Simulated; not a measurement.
# Na4Cl4, PBE: a self-consistent calculation at fixed positions

Program: an electronic-structure code (development build), plane waves with its own PAW datasets. The cell is strained, with displaced atoms. It was generated, and needn't be a real material.

## Input

Lengths are in Å, energies in eV and positions fractional. Keys for the starting density, mixing and convergence are left out.

```yaml
crystal:
  lattice:
    - [-2.889037, 5.757411, 2.686602]
    - [2.985832, -2.978929, 5.670445]
    - [2.912215, 2.893298, -0.006007]
  atoms:
    - { symbol: Na, position: [0.993458, 0.052075, 0.065089] }
    - { symbol: Na, position: [0.014168, 0.501548, 0.53405] }
    - { symbol: Na, position: [0.510438, 0.745846, 0.714205] }
    - { symbol: Na, position: [0.466218, 0.268301, 0.346267] }
    - { symbol: Cl, position: [0.241078, 0.399632, 0.858453] }
    - { symbol: Cl, position: [0.268863, 0.867039, 0.417356] }
    - { symbol: Cl, position: [0.75598, 0.152536, 0.604522] }
    - { symbol: Cl, position: [0.750424, 0.637885, 0.131389] }
kpoints:
  mp_grid: { grid: [3, 3, 5], shift: [0.5, 0.0, 0.0] }
magnetization:
  spin_polarized: false
scf:
  occupations: { method: fermi_dirac, width: 0.0302 }
  lower_state_search: "off"
hamiltonian:
  pseudopotentials: { kind: paw }
  xc: pbe
basis:
  ecutwfc: 420
```

## Result

- Free energy: -10277.7082 eV per cell, -1284.7135 eV per atom (its zero depends on the PAW datasets)
- Energy extrapolated to zero smearing: -10277.7082 eV per cell
- Valence electrons: 64
- k-points at the start of the run: 23
- Spin: not polarised

Electrons near each atom are the smooth valence density's integral over a sphere (radii in Å: Na 1.40, Cl 1.28). The spheres may overlap, only waves up to 11 Å⁻¹ are summed, and the values aren't ionic charges.

| Atom | Electrons |
|---|---|
| Na 1 | 8.25 |
| Na 2 | 8.29 |
| Na 3 | 8.28 |
| Na 4 | 8.25 |
| Cl 5 | 6.28 |
| Cl 6 | 6.23 |
| Cl 7 | 6.25 |
| Cl 8 | 6.23 |

Long-wave Fourier components of the smooth valence density, as its integral over the cell times exp(-iG·r), in electrons:

| h k l | d, Å | Re | Im |
|---|---|---|---|
| 0 1 0 | 6.888 | -2.90 | -1.84 |
| 1 0 0 | 6.516 | 0.02 | -1.48 |
| 1 -1 0 | 5.371 | 0.90 | 5.08 |
| 1 1 0 | 4.280 | -0.76 | -1.88 |
| 0 0 1 | 3.923 | -7.96 | 0.52 |
| 1 0 1 | 3.908 | 6.31 | 0.28 |
| 0 1 1 | 3.512 | -0.46 | -3.34 |
| 1 -1 1 | 3.501 | 1.81 | -1.78 |
| 0 2 0 | 3.444 | -2.53 | -3.06 |
| 1 -2 0 | 3.372 | 9.42 | 3.63 |
| 0 1 -1 | 3.315 | 10.8 | 5.04 |
| 1 1 1 | 3.305 | 8.73 | -6.52 |
| 2 0 0 | 3.258 | 10.9 | 2.10 |
| 2 -1 0 | 3.238 | -3.50 | 4.46 |

This state isn't known to be the ground state.
